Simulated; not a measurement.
# Li4Be2Si2O8, r2SCAN: a self-consistent calculation at fixed positions

Program: an electronic-structure code (development build), plane waves with its own PAW datasets. The cell matches entry 9013066 of the Crystallography Open Database, at 1.036 times its volume per atom.

## Input

Lengths are in Å, energies in eV and positions fractional. Keys for the starting density, mixing and convergence are left out.

```yaml
crystal:
  lattice:
    - [4.735246, 0.0, 0.0]
    - [0.0, 5.008434, 0.0]
    - [-0.035727, 0.0, 6.202262]
  atoms:
    - { symbol: Li, position: [0.0, 0.162, 0.56] }
    - { symbol: Li, position: [0.5, 0.838, 0.06] }
    - { symbol: Li, position: [0.5, 0.325, 0.735] }
    - { symbol: Li, position: [0.0, 0.675, 0.235] }
    - { symbol: Be, position: [0.52, 0.33, 0.245] }
    - { symbol: Be, position: [0.02, 0.67, 0.745] }
    - { symbol: Si, position: [0.0, 0.17, 0.0] }
    - { symbol: Si, position: [0.5, 0.83, 0.5] }
    - { symbol: O, position: [0.355, 0.16, 0.05] }
    - { symbol: O, position: [0.855, 0.84, 0.55] }
    - { symbol: O, position: [0.42, 0.15, 0.455] }
    - { symbol: O, position: [0.92, 0.85, 0.955] }
    - { symbol: O, position: [0.42, 0.65, 0.235] }
    - { symbol: O, position: [0.92, 0.35, 0.735] }
    - { symbol: O, position: [0.845, 0.345, 0.205] }
    - { symbol: O, position: [0.345, 0.655, 0.705] }
kpoints:
  mp_grid: { grid: [4, 4, 3], shift: [0.0, 0.0, 0.0] }
magnetization:
  spin_polarized: false
scf:
  occupations: { method: gaussian, width: 0.0503 }
  lower_state_search: "off"
hamiltonian:
  pseudopotentials: { kind: paw }
  xc: r2scan
basis:
  ecutwfc: 500
```

## Result

- Free energy: -6853.6076 eV per cell, -428.3505 eV per atom (its zero depends on the PAW datasets)
- Energy extrapolated to zero smearing: -6853.6076 eV per cell
- Valence electrons: 72
- k-points at the start of the run: 21
- Spin: not polarised

Electrons near each atom are the smooth valence density's integral over a sphere (radii in Å: Li 1.40, Be 1.31, Si 1.40, O 0.95). The spheres may overlap, only waves up to 11 Å⁻¹ are summed, and the values aren't ionic charges.

| Atom | Electrons |
|---|---|
| Li 1 | 5.45 |
| Li 2 | 5.45 |
| Li 3 | 3.69 |
| Li 4 | 3.69 |
| Be 5 | 4.45 |
| Be 6 | 4.45 |
| Si 7 | 5.60 |
| Si 8 | 5.60 |
| O 9 | 5.89 |
| O 10 | 5.89 |
| O 11 | 5.89 |
| O 12 | 5.89 |
| O 13 | 5.85 |
| O 14 | 5.85 |
| O 15 | 5.89 |
| O 16 | 5.89 |

Long-wave Fourier components of the smooth valence density, as its integral over the cell times exp(-iG·r), in electrons:

| h k l | d, Å | Re | Im |
|---|---|---|---|
| 0 1 0 | 5.008 | 1.08 | 0.00 |
| 0 1 1 | 3.897 | -1.23 | -0.89 |
| 0 1 -1 | 3.897 | 1.23 | -0.89 |
| 1 0 -1 | 3.774 | 3.30 | -7.91 |
| 1 0 1 | 3.753 | 2.19 | 5.71 |
| 1 1 0 | 3.441 | 0.30 | -0.41 |
| 1 -1 0 | 3.441 | -0.30 | 0.41 |
| 0 0 2 | 3.101 | -1.72 | -10.8 |
| 1 1 -1 | 3.014 | 3.73 | -4.60 |
| 1 -1 -1 | 3.014 | 3.73 | -4.60 |
| 1 1 1 | 3.003 | -3.37 | 0.06 |
| 1 -1 1 | 3.003 | -3.37 | 0.06 |
| 0 1 2 | 2.637 | 20.5 | 2.56 |
| 0 1 -2 | 2.637 | 20.5 | -2.56 |

This state isn't known to be the ground state.
